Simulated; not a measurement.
# S8Ta4, r2SCAN: a self-consistent calculation at fixed positions

Program: an electronic-structure code (development build), plane waves with its own PAW datasets. The cell is a known structure type with other elements put in, at an estimated volume. It was generated, and needn't be a real material.

## Input

Lengths are in Å, energies in eV and positions fractional. Keys for the starting density, mixing and convergence are left out.

```yaml
crystal:
  lattice:
    - [1.620352, 2.806531, 0.0]
    - [-1.620352, 2.806531, 0.0]
    - [0.0, 0.0, 23.588241]
  atoms:
    - { symbol: S, position: [0.3333, 0.3334, 0.684] }
    - { symbol: S, position: [0.6666, 0.6667, 0.184] }
    - { symbol: S, position: [0.3333, 0.3334, 0.816] }
    - { symbol: S, position: [0.6667, 0.6667, 0.316] }
    - { symbol: S, position: [0.3333, 0.3334, 0.06569] }
    - { symbol: S, position: [0.6666, 0.6667, 0.56569] }
    - { symbol: S, position: [0.3333, 0.3334, 0.43431] }
    - { symbol: S, position: [0.6667, 0.6667, 0.93431] }
    - { symbol: Ta, position: [0.0, 0.0, 0.0] }
    - { symbol: Ta, position: [0.0, 0.0, 0.5] }
    - { symbol: Ta, position: [0.0, 0.0, 0.25] }
    - { symbol: Ta, position: [0.0, 0.0, 0.75] }
kpoints:
  mp_grid: { grid: [6, 6, 1], shift: [0.0, 0.0, 0.5] }
magnetization:
  spin_polarized: false
scf:
  occupations: { method: fermi_dirac, width: 0.0112 }
  lower_state_search: "off"
hamiltonian:
  pseudopotentials: { kind: paw }
  xc: r2scan
basis:
  ecutwfc: 500
```

## Result

- Free energy: -47037.4256 eV per cell, -3919.7855 eV per atom (its zero depends on the PAW datasets)
- Energy extrapolated to zero smearing: -47037.4186 eV per cell
- Valence electrons: 100
- k-points at the start of the run: 13
- Spin: not polarised

Electrons near each atom are the smooth valence density's integral over a sphere (radii in Å: S 1.32, Ta 1.40). The spheres may overlap, only waves up to 11 Å⁻¹ are summed, and the values aren't ionic charges.

| Atom | Electrons |
|---|---|
| S 1 | 5.57 |
| S 2 | 5.57 |
| S 3 | 5.57 |
| S 4 | 5.57 |
| S 5 | 5.56 |
| S 6 | 5.56 |
| S 7 | 5.56 |
| S 8 | 5.56 |
| Ta 9 | 11.48 |
| Ta 10 | 11.48 |
| Ta 11 | 11.48 |
| Ta 12 | 11.48 |

Long-wave Fourier components of the smooth valence density, as its integral over the cell times exp(-iG·r), in electrons:

| h k l | d, Å | Re | Im |
|---|---|---|---|
| 0 0 2 | 11.794 | -0.02 | 0.00 |
| 0 0 4 | 5.897 | 39.0 | 0.00 |
| 0 0 6 | 3.931 | 0.15 | 0.00 |
| 0 0 8 | 2.949 | 5.40 | 0.00 |
| 0 1 0 | 2.807 | 14.9 | 0.00 |
| 1 0 0 | 2.807 | 14.9 | 0.00 |
| 1 1 0 | 2.807 | 14.9 | 0.00 |
| 0 1 1 | 2.787 | 4.18 | 0.00 |
| 0 1 -1 | 2.787 | -4.18 | 0.00 |
| 1 0 1 | 2.787 | 4.19 | 0.00 |
| 1 0 -1 | 2.787 | -4.18 | 0.00 |
| 1 1 1 | 2.787 | -4.19 | 0.00 |
| 1 1 -1 | 2.787 | 4.18 | 0.00 |
| 0 1 3 | 2.643 | -9.04 | 0.00 |

This state isn't known to be the ground state.
